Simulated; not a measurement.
# YSn3, a composed functional: a self-consistent calculation at fixed positions

Program: an electronic-structure code (development build), plane waves with its own PAW datasets. The cell is a crystal's, with a point defect. It was generated, and needn't be a real material.

## Input

Lengths are in Å, energies in eV and positions fractional. Keys for the starting density, mixing and convergence are left out.

```yaml
crystal:
  lattice:
    - [4.676102, -0.031603, -0.070625]
    - [-0.031603, 4.771676, 0.01186]
    - [-0.070625, 0.01186, 4.781784]
  atoms:
    - { symbol: "Y", position: [0.010861, 0.501393, 0.509799] }
    - { symbol: Sn, position: [0.500154, 0.004898, 0.502214] }
    - { symbol: Sn, position: [0.495668, 0.50471, 9.4e-05] }
    - { symbol: Sn, position: [0.00472, 0.995985, 0.004998] }
kpoints:
  mp_grid: { grid: [4, 4, 4], shift: [0.0, 0.5, 0.5] }
magnetization:
  spin_polarized: false
scf:
  occupations: { method: fermi_dirac, width: 0.1378 }
  lower_state_search: "off"
hamiltonian:
  pseudopotentials: { kind: paw }
  xc: { exchange: slater, correlation: pbe }
basis:
  ecutwfc: 420
```

## Result

- Free energy: -21172.3823 eV per cell, -5293.0956 eV per atom (its zero depends on the PAW datasets)
- Energy extrapolated to zero smearing: -21172.3262 eV per cell
- Valence electrons: 53
- k-points at the start of the run: 32
- Spin: not polarised

Electrons near each atom are the smooth valence density's integral over a sphere (radii in Å: Y 1.40, Sn 1.40). The spheres may overlap, only waves up to 11 Å⁻¹ are summed, and the values aren't ionic charges.

| Atom | Electrons |
|---|---|
| Y 1 | 8.80 |
| Sn 2 | 12.18 |
| Sn 3 | 12.18 |
| Sn 4 | 12.17 |

Long-wave Fourier components of the smooth valence density, as its integral over the cell times exp(-iG·r), in electrons:

| h k l | d, Å | Re | Im |
|---|---|---|---|
| 0 0 1 | 4.780 | 3.19 | 0.29 |
| 0 1 0 | 4.771 | 3.18 | 0.33 |
| 1 0 0 | 4.674 | -3.21 | -1.14 |
| 1 0 -1 | 3.393 | 3.08 | -0.07 |
| 0 1 1 | 3.385 | -3.09 | 0.20 |
| 0 1 -1 | 3.369 | -3.11 | 1.22 |
| 1 -1 0 | 3.361 | 3.07 | 0.11 |
| 1 1 0 | 3.317 | 3.12 | 0.67 |
| 1 0 1 | 3.293 | 3.14 | -0.15 |
| 1 -1 -1 | 2.782 | 27.4 | 0.59 |
| 1 1 -1 | 2.748 | 27.0 | -0.02 |
| 1 -1 1 | 2.718 | 26.6 | -0.66 |
| 1 1 1 | 2.703 | 26.5 | -1.25 |
| 0 0 2 | 2.390 | 23.2 | -1.06 |

This state isn't known to be the ground state.
